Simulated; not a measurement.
# Rb2Cu2Na2S6, r2SCAN: a self-consistent calculation at fixed positions

Program: an electronic-structure code (development build), plane waves with its own PAW datasets. The cell is a known structure type with other elements put in, then strained and with its atoms displaced. It was generated, and needn't be a real material.

## Input

Lengths are in Å, energies in eV and positions fractional. Keys for the starting density, mixing and convergence are left out.

```yaml
crystal:
  lattice:
    - [4.021663, -0.073774, -0.041049]
    - [2.144632, -7.233411, 0.044614]
    - [0.105915, 0.092669, -10.150423]
  atoms:
    - { symbol: Rb, position: [0.75302, 0.512192, 0.762356] }
    - { symbol: Rb, position: [0.282524, 0.456412, 0.250923] }
    - { symbol: Cu, position: [0.505943, 0.054753, 0.755056] }
    - { symbol: Cu, position: [0.489226, 0.95694, 0.255341] }
    - { symbol: Na, position: [0.991877, 0.969599, 0.957172] }
    - { symbol: Na, position: [0.011969, 0.997818, 0.503598] }
    - { symbol: S, position: [0.013547, 0.861236, 0.745485] }
    - { symbol: S, position: [0.929556, 0.129456, 0.276823] }
    - { symbol: S, position: [0.335058, 0.291843, 0.978514] }
    - { symbol: S, position: [0.706679, 0.751139, 0.442967] }
    - { symbol: S, position: [0.661966, 0.755826, 0.088771] }
    - { symbol: S, position: [0.372323, 0.236503, 0.5398] }
kpoints:
  mp_grid: { grid: [5, 3, 2], shift: [0.0, 0.5, 0.0] }
magnetization:
  spin_polarized: false
scf:
  occupations: { method: fermi_dirac }
  lower_state_search: "off"
hamiltonian:
  pseudopotentials: { kind: paw }
  xc: r2scan
basis:
  ecutwfc: 500
```

## Result

- Free energy: -28233.5652 eV per cell, -2352.7971 eV per atom (its zero depends on the PAW datasets)
- Energy extrapolated to zero smearing: -28233.2838 eV per cell
- Valence electrons: 110
- k-points at the start of the run: 16
- Spin: not polarised

Electrons near each atom are the smooth valence density's integral over a sphere (radii in Å: Rb 1.40, Cu 1.40, Na 1.40, S 1.32). The spheres may overlap, only waves up to 11 Å⁻¹ are summed, and the values aren't ionic charges.

| Atom | Electrons |
|---|---|
| Rb 1 | 7.47 |
| Rb 2 | 7.51 |
| Cu 3 | 18.35 |
| Cu 4 | 18.53 |
| Na 5 | 8.49 |
| Na 6 | 8.54 |
| S 7 | 5.38 |
| S 8 | 5.22 |
| S 9 | 5.03 |
| S 10 | 5.05 |
| S 11 | 5.15 |
| S 12 | 5.07 |

Long-wave Fourier components of the smooth valence density, as its integral over the cell times exp(-iG·r), in electrons:

| h k l | d, Å | Re | Im |
|---|---|---|---|
| 0 0 1 | 10.148 | -1.23 | -0.26 |
| 0 1 0 | 7.192 | 42.1 | -0.64 |
| 0 1 -1 | 5.920 | -9.85 | -0.28 |
| 0 1 1 | 5.816 | 3.43 | 2.56 |
| 0 0 2 | 5.074 | -27.3 | 6.12 |
| 0 1 -2 | 4.183 | -12.1 | -3.91 |
| 0 1 2 | 4.110 | -11.2 | 5.42 |
| 1 1 0 | 3.909 | -22.5 | 5.59 |
| 1 0 0 | 3.834 | -18.5 | 1.52 |
| 1 1 1 | 3.666 | -7.36 | 5.07 |
| 1 1 -1 | 3.629 | 6.64 | -1.18 |
| 1 0 1 | 3.617 | -7.42 | 3.97 |
| 0 2 0 | 3.596 | 34.6 | 4.36 |
| 1 0 -1 | 3.557 | 5.49 | -3.89 |

This state isn't known to be the ground state.
